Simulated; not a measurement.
# Au2Cr2S4, r2SCAN: a self-consistent calculation at fixed positions

Program: an electronic-structure code (development build), plane waves with its own PAW datasets. The cell is strained, with displaced atoms. It was generated, and needn't be a real material.

## Input

Lengths are in Å, energies in eV and positions fractional. Keys for the starting density, mixing and convergence are left out.

```yaml
crystal:
  lattice:
    - [5.199512, 3.050635, 0.09436]
    - [-1.670671, 2.942381, 0.017097]
    - [1.812538, 1.103258, 7.145937]
  atoms:
    - { symbol: Au, position: [0.16252, 0.010776, 0.514326] }
    - { symbol: Au, position: [0.668086, 0.52397, 0.488308] }
    - { symbol: Cr, position: [0.177345, 0.491203, 0.01847] }
    - { symbol: Cr, position: [0.685531, 0.993082, 0.010015] }
    - { symbol: S, position: [0.072229, 0.995586, 0.815934] }
    - { symbol: S, position: [0.552969, 0.464202, 0.832649] }
    - { symbol: S, position: [0.255171, 0.028919, 0.183063] }
    - { symbol: S, position: [0.755003, 0.518362, 0.194488] }
kpoints:
  mp_grid: { grid: [3, 5, 3], shift: [0.5, 0.5, 0.0] }
magnetization:
  spin_polarized: false
scf:
  occupations: { method: gaussian, width: 0.0469 }
  lower_state_search: "off"
hamiltonian:
  pseudopotentials: { kind: paw }
  xc: r2scan
basis:
  ecutwfc: 500
```

## Result

- Free energy: -36716.9653 eV per cell, -4589.6207 eV per atom (its zero depends on the PAW datasets)
- Energy extrapolated to zero smearing: -36716.9567 eV per cell
- Valence electrons: 90
- k-points at the start of the run: 23
- Spin: not polarised

Electrons near each atom are the smooth valence density's integral over a sphere (radii in Å: Au 1.40, Cr 1.40, S 1.32). The spheres may overlap, only waves up to 11 Å⁻¹ are summed, and the values aren't ionic charges.

| Atom | Electrons |
|---|---|
| Au 1 | 18.01 |
| Au 2 | 18.03 |
| Cr 3 | 13.78 |
| Cr 4 | 13.60 |
| S 5 | 5.66 |
| S 6 | 5.49 |
| S 7 | 5.65 |
| S 8 | 5.85 |

Long-wave Fourier components of the smooth valence density, as its integral over the cell times exp(-iG·r), in electrons:

| h k l | d, Å | Re | Im |
|---|---|---|---|
| 0 0 1 | 7.112 | -0.40 | -2.35 |
| 1 0 0 | 5.752 | 0.85 | 0.01 |
| 1 0 1 | 5.318 | 1.93 | 0.67 |
| 1 0 -1 | 3.933 | -2.39 | -1.21 |
| 0 0 2 | 3.556 | 38.0 | -3.38 |
| 1 0 2 | 3.535 | -4.61 | -2.48 |
| 0 1 0 | 3.383 | 0.15 | 0.10 |
| 0 1 1 | 3.067 | 0.36 | 1.28 |
| 0 1 -1 | 3.044 | -0.57 | -4.18 |
| 2 0 1 | 2.996 | 1.22 | 13.8 |
| 1 1 0 | 2.930 | 4.69 | -10.6 |
| 1 -1 0 | 2.902 | 11.6 | -8.40 |
| 1 1 1 | 2.877 | -17.5 | 40.0 |
| 2 0 0 | 2.876 | -24.2 | -36.4 |

This state isn't known to be the ground state.
